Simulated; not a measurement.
# Fe4Na4O6, PBE: a self-consistent calculation at fixed positions

Program: an electronic-structure code (development build), plane waves with its own PAW datasets. The cell is a known structure type with other elements put in, then strained and with its atoms displaced. It was generated, and needn't be a real material.

## Input

Lengths are in Å, energies in eV and positions fractional. Keys for the starting density, mixing and convergence are left out.

```yaml
crystal:
  lattice:
    - [5.677378, 0.00643, 0.011196]
    - [0.006576, 6.071395, -0.013245]
    - [-2.646104, -0.014623, 5.006056]
  atoms:
    - { symbol: Fe, position: [0.340961, 0.133643, 0.072243] }
    - { symbol: Fe, position: [0.668152, 0.603876, 0.399025] }
    - { symbol: Fe, position: [0.665386, 0.890931, 0.918209] }
    - { symbol: Fe, position: [0.319414, 0.367679, 0.584747] }
    - { symbol: Na, position: [0.192289, 0.83074, 0.414982] }
    - { symbol: Na, position: [0.837563, 0.327206, 0.049598] }
    - { symbol: Na, position: [0.813211, 0.132128, 0.602471] }
    - { symbol: Na, position: [0.185418, 0.690148, 0.909833] }
    - { symbol: O, position: [0.363318, 0.389217, 0.257212] }
    - { symbol: O, position: [0.663478, 0.930167, 0.2861] }
    - { symbol: O, position: [0.623102, 0.604628, 0.705311] }
    - { symbol: O, position: [0.345229, 0.073844, 0.75501] }
    - { symbol: O, position: [0.983736, 0.004413, 0.993015] }
    - { symbol: O, position: [0.004218, 0.53582, 0.50699] }
kpoints:
  mp_grid: { grid: [4, 3, 4], shift: [0.0, 0.0, 0.0] }
magnetization:
  spin_polarized: false
scf:
  occupations: { method: fermi_dirac, width: 0.0145 }
  lower_state_search: "off"
hamiltonian:
  pseudopotentials: { kind: paw }
  xc: pbe
basis:
  ecutwfc: 420
```

## Result

- Free energy: -27267.1575 eV per cell, -1947.6541 eV per atom (its zero depends on the PAW datasets)
- Energy extrapolated to zero smearing: -27267.1507 eV per cell
- Valence electrons: 136
- k-points at the start of the run: 26
- Spin: not polarised

Electrons near each atom are the smooth valence density's integral over a sphere (radii in Å: Fe 1.40, Na 1.40, O 0.95). The spheres may overlap, only waves up to 11 Å⁻¹ are summed, and the values aren't ionic charges.

| Atom | Electrons |
|---|---|
| Fe 1 | 16.36 |
| Fe 2 | 16.45 |
| Fe 3 | 16.22 |
| Fe 4 | 15.93 |
| Na 5 | 8.48 |
| Na 6 | 8.44 |
| Na 7 | 8.72 |
| Na 8 | 8.45 |
| O 9 | 5.66 |
| O 10 | 5.59 |
| O 11 | 5.61 |
| O 12 | 5.68 |
| O 13 | 5.71 |
| O 14 | 5.70 |

Long-wave Fourier components of the smooth valence density, as its integral over the cell times exp(-iG·r), in electrons:

| h k l | d, Å | Re | Im |
|---|---|---|---|
| 0 1 0 | 6.071 | 3.81 | -1.26 |
| 1 0 0 | 5.025 | -16.8 | -0.52 |
| 0 0 1 | 5.011 | -0.30 | 2.47 |
| 1 0 -1 | 4.854 | -0.59 | -1.16 |
| 0 1 -1 | 3.873 | 29.7 | -7.34 |
| 1 -1 0 | 3.871 | 16.1 | 0.38 |
| 1 1 0 | 3.871 | -16.2 | 3.91 |
| 0 1 1 | 3.856 | 30.0 | -0.23 |
| 1 1 -1 | 3.799 | -0.91 | -1.67 |
| 1 -1 -1 | 3.783 | -1.38 | 3.63 |
| 0 2 0 | 3.036 | 6.43 | -2.09 |
| 1 0 1 | 2.931 | 2.17 | 1.82 |
| 2 0 -1 | 2.836 | 4.35 | 6.71 |
| 1 0 -2 | 2.829 | 26.8 | 0.10 |

This state isn't known to be the ground state.
